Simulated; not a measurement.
# Ho2Ni4, HSE06: a self-consistent calculation at fixed positions

Program: an electronic-structure code (development build), plane waves with its own PAW datasets. The cell is a known structure type with other elements put in, at an estimated volume. It was generated, and needn't be a real material.

## Input

Lengths are in Å, energies in eV and positions fractional. Keys for the starting density, mixing and convergence are left out.

```yaml
crystal:
  lattice:
    - [0.0, 3.549723, 3.549723]
    - [3.549723, 0.0, 3.549723]
    - [3.549723, 3.549723, 0.0]
  atoms:
    - { symbol: Ho, position: [0.0, 0.0, 0.0] }
    - { symbol: Ho, position: [0.25, 0.25, 0.25] }
    - { symbol: Ni, position: [0.625, 0.625, 0.625] }
    - { symbol: Ni, position: [0.125, 0.625, 0.625] }
    - { symbol: Ni, position: [0.625, 0.625, 0.125] }
    - { symbol: Ni, position: [0.625, 0.125, 0.625] }
kpoints:
  mp_grid: { grid: [3, 3, 3], shift: [0, 0, 0] }
magnetization:
  spin_polarized: false
scf:
  occupations: { method: fermi_dirac }
hamiltonian:
  pseudopotentials: { kind: paw }
  xc: hse06
basis:
  ecutwfc: 420
```

## Result

The hybrid ran on the mesh above. Its free energy and density were then corrected to a 5×5×5 mesh, by adding the change that a PBE run showed between the two meshes.

- Free energy: -45982.1106 eV per cell, -7663.6851 eV per atom (its zero depends on the PAW datasets)
- Valence electrons: 114
- Spin: not polarised

Electrons near each atom are the smooth valence density's integral over a sphere (radii in Å: Ho 1.40, Ni 1.38). The spheres may overlap, only waves up to 11 Å⁻¹ are summed, and the values aren't ionic charges.

| Atom | Electrons |
|---|---|
| Ho 1 | 18.87 |
| Ho 2 | 18.87 |
| Ni 3 | 17.85 |
| Ni 4 | 17.85 |
| Ni 5 | 17.85 |
| Ni 6 | 17.85 |

Long-wave Fourier components of the smooth valence density, as its integral over the cell times exp(-iG·r), in electrons:

| h k l | d, Å | Re | Im |
|---|---|---|---|
| 0 0 1 | 4.099 | -5.78 | 5.78 |
| 0 1 0 | 4.099 | -5.78 | 5.78 |
| 1 0 0 | 4.099 | -5.78 | 5.78 |
| 1 1 1 | 4.099 | -5.78 | -5.78 |
| 0 1 -1 | 2.510 | 23.4 | 0.00 |
| 1 0 -1 | 2.510 | 23.4 | 0.00 |
| 1 1 2 | 2.510 | 23.4 | 0.00 |
| 1 2 1 | 2.510 | 23.4 | 0.00 |
| 1 -1 0 | 2.510 | 23.4 | 0.00 |
| 2 1 1 | 2.510 | 23.4 | 0.00 |
| 0 1 2 | 2.141 | 25.8 | 25.8 |
| 0 2 1 | 2.141 | 25.8 | 25.8 |
| 1 0 2 | 2.141 | 25.8 | 25.8 |
| 1 1 -1 | 2.141 | 25.8 | -25.8 |

This state isn't known to be the ground state.
